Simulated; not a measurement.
# Ag2Li4Pb2, PBE with spin-orbit coupling: a self-consistent calculation at fixed positions

Program: an electronic-structure code (development build), plane waves with its own PAW datasets. The cell is strained, with displaced atoms. It was generated, and needn't be a real material.

## Input

Lengths are in Å, energies in eV and positions fractional. Keys for the starting density, mixing and convergence are left out.

```yaml
crystal:
  lattice:
    - [-3.35486, -0.033692, 3.417505]
    - [3.342443, -0.013242, 3.405088]
    - [0.02045, 6.71882, -0.046935]
  atoms:
    - { symbol: Ag, position: [0.004866, 0.507623, 0.774204] }
    - { symbol: Ag, position: [0.456964, 0.005818, 0.226768] }
    - { symbol: Li, position: [0.048284, 0.535375, 0.247631] }
    - { symbol: Li, position: [0.489503, 0.007918, 0.749298] }
    - { symbol: Pb, position: [0.004551, 0.005101, 0.987426] }
    - { symbol: Pb, position: [0.473406, 0.492981, 0.4636] }
    - { symbol: Li, position: [0.97467, 0.98952, 0.50875] }
    - { symbol: Li, position: [0.493913, 0.483033, 0.007793] }
kpoints:
  mp_grid: { grid: [4, 4, 3], shift: [0.0, 0.5, 0.5] }
magnetization:
  noncollinear: true
  spin_orbit: true
scf:
  occupations: { method: fermi_dirac, width: 0.0102 }
hamiltonian:
  pseudopotentials: { kind: paw_fr }
  xc: pbe
basis:
  ecutwfc: 420
```

## Result

- Free energy: -39896.4258 eV per cell, -4987.0532 eV per atom (its zero depends on the PAW datasets)
- Energy extrapolated to zero smearing: -39896.4252 eV per cell
- Valence electrons: 78
- k-points at the start of the run: 24
- Spin: spinor wavefunctions, with every site's spin moment under 0.01 μB

Electrons near each atom are the smooth valence density's integral over a sphere (radii in Å: Ag 1.40, Li 1.40, Pb 1.40). The spheres may overlap, only waves up to 11 Å⁻¹ are summed, and the values aren't ionic charges.

| Atom | Electrons |
|---|---|
| Ag 1 | 18.06 |
| Ag 2 | 18.12 |
| Li 3 | 2.77 |
| Li 4 | 2.60 |
| Pb 5 | 12.21 |
| Pb 6 | 12.15 |
| Li 7 | 2.53 |
| Li 8 | 2.64 |

Long-wave Fourier components of the smooth valence density, as the integral over the cell of the density times exp(-iG·r), in electrons:

| h k l | d, Å | Re | Im |
|---|---|---|---|
| 0 0 1 | 6.718 | 5.47 | -1.80 |
| 1 0 0 | 4.788 | 0.59 | -7.43 |
| 0 1 0 | 4.771 | 0.03 | -0.33 |
| 1 0 -1 | 3.925 | 18.9 | -27.5 |
| 0 1 -1 | 3.900 | 15.0 | 21.7 |
| 0 1 1 | 3.880 | 13.5 | -22.1 |
| 1 0 1 | 3.873 | 10.1 | 27.7 |
| 1 1 0 | 3.411 | -10.1 | 0.87 |
| 0 0 2 | 3.359 | -10.3 | 4.67 |
| 1 -1 0 | 3.349 | -9.89 | -3.29 |
| 1 1 -1 | 3.059 | -0.84 | -0.79 |
| 1 1 1 | 3.025 | -5.92 | -4.00 |
| 1 -1 -1 | 3.004 | -0.46 | -0.10 |
| 1 -1 1 | 2.990 | -6.42 | -3.38 |

This state isn't known to be the ground state.
